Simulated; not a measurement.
# Ga2Ni4Hf2, PBE: a self-consistent calculation at fixed positions

Program: an electronic-structure code (development build), plane waves with its own PAW datasets. The cell is a slab in vacuum. It was generated, and needn't be a real material.

## Input

Lengths are in Å, energies in eV and positions fractional. Keys for the starting density, mixing and convergence are left out.

```yaml
crystal:
  lattice:
    - [4.371564, 0.0, 0.0]
    - [0.051183, -5.984704, 0.0]
    - [0.0, 0.0, 13.316362]
  atoms:
    - { symbol: Ga, position: [0.279072, 0.253904, 0.087862] }
    - { symbol: Ga, position: [0.727011, 0.738746, 0.247952] }
    - { symbol: Ni, position: [0.756804, 0.487283, 0.100207] }
    - { symbol: Ni, position: [0.254896, 0.975439, 0.249814] }
    - { symbol: Ni, position: [0.800748, 0.989656, 0.070313] }
    - { symbol: Ni, position: [0.282227, 0.493692, 0.24079] }
    - { symbol: Hf, position: [0.312001, 0.753238, 0.085706] }
    - { symbol: Hf, position: [0.765996, 0.250973, 0.244992] }
kpoints:
  mp_grid: { grid: [4, 3, 1], shift: [0.5, 0.0, 0.0] }
magnetization:
  spin_polarized: false
scf:
  occupations: { method: fermi_dirac }
  lower_state_search: "off"
hamiltonian:
  pseudopotentials: { kind: paw }
  xc: pbe
basis:
  ecutwfc: 420
```

## Result

- Free energy: -62366.2262 eV per cell, -7795.7783 eV per atom (its zero depends on the PAW datasets)
- Energy extrapolated to zero smearing: -62366.1250 eV per cell
- Valence electrons: 150
- k-points at the start of the run: 6
- Spin: not polarised

Electrons near each atom are the smooth valence density's integral over a sphere (radii in Å: Ga 1.40, Ni 1.38, Hf 1.40). The spheres may overlap, only waves up to 11 Å⁻¹ are summed, and the values aren't ionic charges.

| Atom | Electrons |
|---|---|
| Ga 1 | 12.13 |
| Ga 2 | 12.15 |
| Ni 3 | 17.83 |
| Ni 4 | 17.58 |
| Ni 5 | 17.53 |
| Ni 6 | 17.73 |
| Hf 7 | 24.05 |
| Hf 8 | 24.00 |

Long-wave Fourier components of the smooth valence density, as its integral over the cell times exp(-iG·r), in electrons:

| h k l | d, Å | Re | Im |
|---|---|---|---|
| 0 0 1 | 13.316 | 64.9 | -111 |
| 0 0 2 | 6.658 | -36.7 | -64.4 |
| 0 1 0 | 5.985 | -0.96 | 1.64 |
| 0 1 1 | 5.459 | -3.08 | 12.4 |
| 0 1 -1 | 5.459 | 4.73 | 5.12 |
| 0 1 2 | 4.451 | 13.6 | 18.3 |
| 0 1 -2 | 4.451 | -1.22 | 9.51 |
| 0 0 3 | 4.439 | -8.53 | 0.98 |
| 1 0 0 | 4.371 | -7.43 | 1.07 |
| 1 0 1 | 4.153 | -3.14 | 6.30 |
| 1 0 -1 | 4.153 | -3.94 | -4.98 |
| 1 0 2 | 3.654 | 1.96 | 4.87 |
| 1 0 -2 | 3.654 | 1.62 | -3.60 |
| 0 1 3 | 3.565 | 27.5 | 0.89 |

This state isn't known to be the ground state.
